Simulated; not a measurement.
# Ir6Hf2Sn8, a composed functional: a self-consistent calculation at fixed positions

Program: an electronic-structure code (development build), plane waves with its own PAW datasets. The cell is a known structure type with other elements put in, at an estimated volume. It was generated, and needn't be a real material.

## Input

Lengths are in Å, energies in eV and positions fractional. Keys for the starting density, mixing and convergence are left out.

```yaml
crystal:
  lattice:
    - [9.36307332, 0.0, 0.0]
    - [-4.68153666, 8.10865967, 0.0]
    - [0.0, 0.0, 4.32552175]
  atoms:
    - { symbol: Ir, position: [0.0734, 0.3285, 0.25] }
    - { symbol: Ir, position: [0.7449, 0.0734, 0.75] }
    - { symbol: Ir, position: [0.6715, 0.7449, 0.25] }
    - { symbol: Ir, position: [0.9266, 0.6715, 0.75] }
    - { symbol: Ir, position: [0.2551, 0.9266, 0.25] }
    - { symbol: Ir, position: [0.3285, 0.2551, 0.75] }
    - { symbol: Hf, position: [0.3333, 0.6667, 0.75] }
    - { symbol: Hf, position: [0.6666, 0.3333, 0.25] }
    - { symbol: Sn, position: [0.0, 0.0, 0.0] }
    - { symbol: Sn, position: [0.0, 0.0, 0.5] }
    - { symbol: Sn, position: [0.395, 0.439, 0.25] }
    - { symbol: Sn, position: [0.956, 0.395, 0.75] }
    - { symbol: Sn, position: [0.561, 0.956, 0.25] }
    - { symbol: Sn, position: [0.605, 0.561, 0.75] }
    - { symbol: Sn, position: [0.044, 0.605, 0.25] }
    - { symbol: Sn, position: [0.439, 0.044, 0.75] }
kpoints:
  mp_grid: { grid: [3, 3, 4], shift: [0.0, 0.0, 0.5] }
magnetization:
  spin_polarized: false
scf:
  occupations: { method: gaussian, width: 0.0116 }
  lower_state_search: "off"
hamiltonian:
  pseudopotentials: { kind: paw }
  xc:
    exchange: { pbe: { weight: 1.0, kappa: 0.868, mu: 0.2118 } }
    correlation: lyp
basis:
  ecutwfc: 420
```

## Result

- Free energy: -150976.6642 eV per cell, -9436.0415 eV per atom (its zero depends on the PAW datasets)
- Energy extrapolated to zero smearing: -150976.6624 eV per cell
- Valence electrons: 266
- k-points at the start of the run: 10
- Spin: not polarised

Electrons near each atom are the smooth valence density's integral over a sphere (radii in Å: Ir 1.40, Hf 1.40, Sn 1.40). The spheres may overlap, only waves up to 11 Å⁻¹ are summed, and the values aren't ionic charges.

| Atom | Electrons |
|---|---|
| Ir 1 | 15.97 |
| Ir 2 | 15.97 |
| Ir 3 | 15.97 |
| Ir 4 | 15.97 |
| Ir 5 | 15.97 |
| Ir 6 | 15.97 |
| Hf 7 | 23.72 |
| Hf 8 | 23.72 |
| Sn 9 | 13.12 |
| Sn 10 | 13.12 |
| Sn 11 | 12.61 |
| Sn 12 | 12.61 |
| Sn 13 | 12.61 |
| Sn 14 | 12.61 |
| Sn 15 | 12.61 |
| Sn 16 | 12.61 |

Long-wave Fourier components of the smooth valence density, as its integral over the cell times exp(-iG·r), in electrons:

| h k l | d, Å | Re | Im |
|---|---|---|---|
| 0 1 0 | 8.109 | -5.74 | 0.00 |
| 1 0 0 | 8.109 | -5.75 | -0.01 |
| 1 -1 0 | 8.109 | -5.75 | -0.01 |
| 1 1 0 | 4.681 | 6.70 | 0.01 |
| 1 -2 0 | 4.681 | 6.70 | 0.01 |
| 2 -1 0 | 4.681 | 6.70 | 0.03 |
| 0 2 0 | 4.054 | 12.7 | 0.00 |
| 2 0 0 | 4.054 | 12.7 | -0.01 |
| 2 -2 0 | 4.054 | 12.7 | -0.01 |
| 0 1 1 | 3.817 | -10.6 | 0.00 |
| 0 1 -1 | 3.817 | 10.6 | 0.00 |
| 1 0 1 | 3.817 | 10.6 | 0.01 |
| 1 0 -1 | 3.817 | -10.6 | -0.01 |
| 1 -1 1 | 3.817 | -10.6 | -0.01 |

This state isn't known to be the ground state.
